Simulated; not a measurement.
# LuPd3B2, PBE with spin-orbit coupling: a self-consistent calculation at fixed positions

Program: an electronic-structure code (development build), plane waves with its own PAW datasets. The cell is a known structure type with other elements put in, then strained and with its atoms displaced. It was generated, and needn't be a real material.

## Input

Lengths are in Å, energies in eV and positions fractional. Keys for the starting density, mixing and convergence are left out.

```yaml
crystal:
  lattice:
    - [5.422828, -0.006182, -0.017329]
    - [-2.716767, 4.668358, 0.003767]
    - [-0.009886, -0.003226, 3.09366]
  atoms:
    - { symbol: Lu, position: [0.998198, 0.999262, 0.022051] }
    - { symbol: Pd, position: [0.504988, 0.00076, 0.500264] }
    - { symbol: Pd, position: [0.500755, 0.504957, 0.495674] }
    - { symbol: Pd, position: [0.00019, 0.504268, 0.497842] }
    - { symbol: B, position: [0.3256, 0.671667, 0.98588] }
    - { symbol: B, position: [0.653831, 0.327639, 0.973726] }
kpoints:
  mp_grid: { grid: [4, 4, 6], shift: [0.0, 0.5, 0.0] }
magnetization:
  noncollinear: true
  spin_orbit: true
scf:
  occupations: { method: fermi_dirac }
hamiltonian:
  pseudopotentials: { kind: paw_fr }
  xc: pbe
basis:
  ecutwfc: 420
```

## Result

- Free energy: -35987.9965 eV per cell, -5997.9994 eV per atom (its zero depends on the PAW datasets)
- Energy extrapolated to zero smearing: -35987.9364 eV per cell
- Valence electrons: 85
- k-points at the start of the run: 48
- Spin: spinor wavefunctions, with every site's spin moment under 0.01 μB

Electrons near each atom are the smooth valence density's integral over a sphere (radii in Å: Lu 1.40, Pd 1.40, B 1.15). The spheres may overlap, only waves up to 11 Å⁻¹ are summed, and the values aren't ionic charges.

| Atom | Electrons |
|---|---|
| Lu 1 | 22.90 |
| Pd 2 | 17.82 |
| Pd 3 | 17.76 |
| Pd 4 | 17.77 |
| B 5 | 3.00 |
| B 6 | 2.98 |

Long-wave Fourier components of the smooth valence density, as its integral over the cell times exp(-iG·r), in electrons:

| h k l | d, Å | Re | Im |
|---|---|---|---|
| 1 -1 0 | 4.693 | 3.82 | 0.41 |
| 1 0 0 | 4.684 | 3.83 | 0.61 |
| 0 1 0 | 4.665 | 4.00 | 0.89 |
| 0 0 1 | 3.094 | -15.6 | -2.49 |
| 2 -1 0 | 2.711 | 7.59 | -0.51 |
| 1 -2 0 | 2.701 | 7.61 | 0.35 |
| 1 1 0 | 2.695 | 7.59 | 0.73 |
| 1 0 -1 | 2.589 | 24.6 | 1.92 |
| 1 -1 -1 | 2.588 | 24.4 | 2.22 |
| 0 1 -1 | 2.581 | 24.5 | 1.39 |
| 1 -1 1 | 2.578 | 24.5 | -2.68 |
| 0 1 1 | 2.576 | 24.6 | -2.31 |
| 1 0 1 | 2.574 | 24.4 | -2.43 |
| 2 -2 0 | 2.347 | 41.1 | 0.56 |

This state isn't known to be the ground state.
